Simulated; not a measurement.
# Ge2O10Tb2Ta2, r2SCAN: a self-consistent calculation at fixed positions

Program: an electronic-structure code (development build), plane waves with its own PAW datasets. The cell is a known structure type with other elements put in, then strained and with its atoms displaced. It was generated, and needn't be a real material.

## Input

Lengths are in Å, energies in eV and positions fractional. Keys for the starting density, mixing and convergence are left out.

```yaml
crystal:
  lattice:
    - [4.093106, 4.343532, -0.006661]
    - [4.118575, -4.367306, -0.013801]
    - [4.024781, -0.017338, -7.023582]
  atoms:
    - { symbol: Ge, position: [0.35266, 0.633384, 0.743177] }
    - { symbol: Ge, position: [0.624158, 0.357492, 0.256043] }
    - { symbol: O, position: [0.675433, 0.685255, 0.656463] }
    - { symbol: O, position: [0.316498, 0.297431, 0.848523] }
    - { symbol: O, position: [0.268704, 0.30794, 0.340447] }
    - { symbol: O, position: [0.697749, 0.71575, 0.127741] }
    - { symbol: O, position: [0.227268, 0.76977, 0.940507] }
    - { symbol: O, position: [0.215843, 0.742412, 0.580229] }
    - { symbol: O, position: [0.733778, 0.238965, 0.066173] }
    - { symbol: O, position: [0.753761, 0.233257, 0.43381] }
    - { symbol: O, position: [0.059244, 0.947895, 0.271911] }
    - { symbol: O, position: [0.943283, 0.059028, 0.755475] }
    - { symbol: Tb, position: [0.272245, 0.686727, 0.249135] }
    - { symbol: Tb, position: [0.714351, 0.278495, 0.767371] }
    - { symbol: Ta, position: [0.009403, 0.011507, 0.001492] }
    - { symbol: Ta, position: [0.027868, 0.983795, 0.498302] }
kpoints:
  mp_grid: { grid: [4, 3, 3], shift: [0.0, 0.0, 0.5] }
magnetization:
  spin_polarized: false
scf:
  occupations: { method: fermi_dirac, width: 0.0252 }
  lower_state_search: standard
hamiltonian:
  pseudopotentials: { kind: paw }
  xc: r2scan
basis:
  ecutwfc: 500
```

## Result

- Free energy: -54092.8536 eV per cell, -3380.8034 eV per atom (its zero depends on the PAW datasets)
- Energy extrapolated to zero smearing: -54092.8427 eV per cell
- Valence electrons: 152
- k-points at the start of the run: 19
- Spin: not polarised

Electrons near each atom are the smooth valence density's integral over a sphere (radii in Å: Ge 1.40, O 0.95, Tb 1.40, Ta 1.40). The spheres may overlap, only waves up to 11 Å⁻¹ are summed, and the values aren't ionic charges.

| Atom | Electrons |
|---|---|
| Ge 1 | 14.20 |
| Ge 2 | 13.73 |
| O 3 | 5.75 |
| O 4 | 5.76 |
| O 5 | 5.78 |
| O 6 | 5.67 |
| O 7 | 5.67 |
| O 8 | 5.83 |
| O 9 | 5.70 |
| O 10 | 5.66 |
| O 11 | 5.86 |
| O 12 | 5.85 |
| Tb 13 | 17.04 |
| Tb 14 | 17.13 |
| Ta 15 | 11.16 |
| Ta 16 | 11.47 |

Long-wave Fourier components of the smooth valence density, as its integral over the cell times exp(-iG·r), in electrons:

| h k l | d, Å | Re | Im |
|---|---|---|---|
| 0 0 1 | 7.013 | 1.80 | 0.39 |
| 0 1 0 | 5.522 | 0.50 | -1.38 |
| 0 1 1 | 5.500 | 6.88 | -0.99 |
| 1 0 0 | 5.499 | 3.23 | -3.83 |
| 1 0 1 | 5.468 | -10.4 | 2.51 |
| 1 -1 0 | 4.355 | -3.42 | -0.83 |
| 1 1 1 | 4.106 | 3.15 | 1.42 |
| 1 -1 -1 | 3.703 | 11.9 | 1.54 |
| 1 -1 1 | 3.697 | -13.2 | -1.19 |
| 0 1 -1 | 3.696 | -3.34 | -3.50 |
| 1 0 -1 | 3.692 | 4.95 | 4.03 |
| 0 1 2 | 3.676 | 52.8 | 4.48 |
| 1 0 2 | 3.664 | 40.3 | 4.27 |
| 1 1 0 | 3.557 | 75.4 | 5.91 |

This state isn't known to be the ground state.
